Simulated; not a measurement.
# LiRhF6, PBE +U with spin-orbit coupling: a self-consistent calculation at fixed positions

Program: an electronic-structure code (development build), plane waves with its own PAW datasets. The cell is strained, with displaced atoms. It was generated, and needn't be a real material.

## Input

Lengths are in Å, energies in eV and positions fractional. Keys for the starting density, mixing and convergence are left out.

```yaml
crystal:
  lattice:
    - [2.563577, 4.398344, 0.004655]
    - [-2.468897, 4.343681, 0.059507]
    - [-0.080943, -2.880658, 4.412362]
  atoms:
    - { symbol: Li, position: [0.497896, 0.506408, 0.48714] }
    - { symbol: Rh, position: [0.990831, 0.988771, 0.98975], spin: 1, spin_axis: [0.50356, 0.86396, 0.00091] }
    - { symbol: F, position: [0.232949, 0.890222, 0.75597] }
    - { symbol: F, position: [0.633885, 0.257509, 0.779836] }
    - { symbol: F, position: [0.887233, 0.619458, 0.759667] }
    - { symbol: F, position: [0.767028, 0.091673, 0.240982] }
    - { symbol: F, position: [0.390925, 0.761436, 0.251325] }
    - { symbol: F, position: [0.114749, 0.335409, 0.245089] }
kpoints:
  mp_grid: { grid: [4, 4, 4], shift: [0.0, 0.0, 0.0] }
magnetization:
  noncollinear: true
  spin_orbit: true
scf:
  occupations: { method: fermi_dirac }
hamiltonian:
  pseudopotentials: { kind: paw_fr }
  xc: pbe
  hubbard:
    projectors: all-electron-ortho-atomic
    sites: [{ species: Rh, l: d, u: 4.06, j: 0.48 }]
basis:
  ecutwfc: 420
```

## Result

- Free energy: -11454.6709 eV per cell, -1431.8339 eV per atom (its zero depends on the PAW datasets)
- Energy extrapolated to zero smearing: -11454.6649 eV per cell
- Valence electrons: 62
- k-points at the start of the run: 64
- Spin: spinor wavefunctions
- Total spin moment of the cell: about (1.4, 1.0, 0.2) μB

Electrons near each atom are the smooth valence density's integral over a sphere (radii in Å: Li 1.40, Rh 1.40, F 0.96). The spheres may overlap, only waves up to 11 Å⁻¹ are summed, and the values aren't ionic charges. The spin moments are the program's own, under a smooth weight round each atom that overlaps its neighbours', so an atom can show some of a neighbour's spin and they needn't add up to the total.

| Atom | Electrons | Spin moment (x, y, z), μB |
|---|---|---|
| Li 1 | 3.39 | 0.02, 0.01, 0.00 |
| Rh 2 | 17.35 | 0.74, 0.53, 0.11 |
| F 3 | 6.68 | 0.11, 0.07, 0.03 |
| F 4 | 6.71 | 0.14, 0.14, 0.01 |
| F 5 | 6.69 | 0.20, 0.11, 0.02 |
| F 6 | 6.68 | 0.11, 0.07, 0.03 |
| F 7 | 6.68 | 0.09, 0.09, 0.01 |
| F 8 | 6.70 | 0.20, 0.11, 0.03 |

Eigenvalues of the Hubbard occupation matrices (spin and orbital together):

- Rh 2 4d: 0.42 0.45 0.46 0.47 0.48 0.49 0.98 0.99 0.99 0.99

Long-wave Fourier components of the smooth valence density, as the integral over the cell of the density times exp(-iG·r), in electrons:

| h k l | d, Å | Re | Im |
|---|---|---|---|
| 0 0 1 | 4.433 | 13.1 | 0.50 |
| 1 0 0 | 4.164 | 12.2 | 1.31 |
| 0 1 0 | 4.141 | 12.9 | 0.47 |
| 1 1 -1 | 4.133 | 13.1 | 0.51 |
| 1 0 -1 | 3.691 | 17.6 | 0.09 |
| 1 1 0 | 3.678 | 18.2 | -0.82 |
| 0 1 -1 | 3.579 | 17.9 | 1.10 |
| 0 1 1 | 2.669 | 7.26 | -1.66 |
| 1 0 1 | 2.638 | 7.22 | 2.88 |
| 1 1 -2 | 2.627 | 7.81 | 0.71 |
| 2 1 -1 | 2.545 | -3.85 | -0.09 |
| 1 -1 0 | 2.515 | -0.83 | 0.34 |
| 1 2 -1 | 2.497 | -4.84 | -1.06 |
| 1 0 -2 | 2.288 | 5.72 | 0.46 |

This state isn't known to be the ground state.
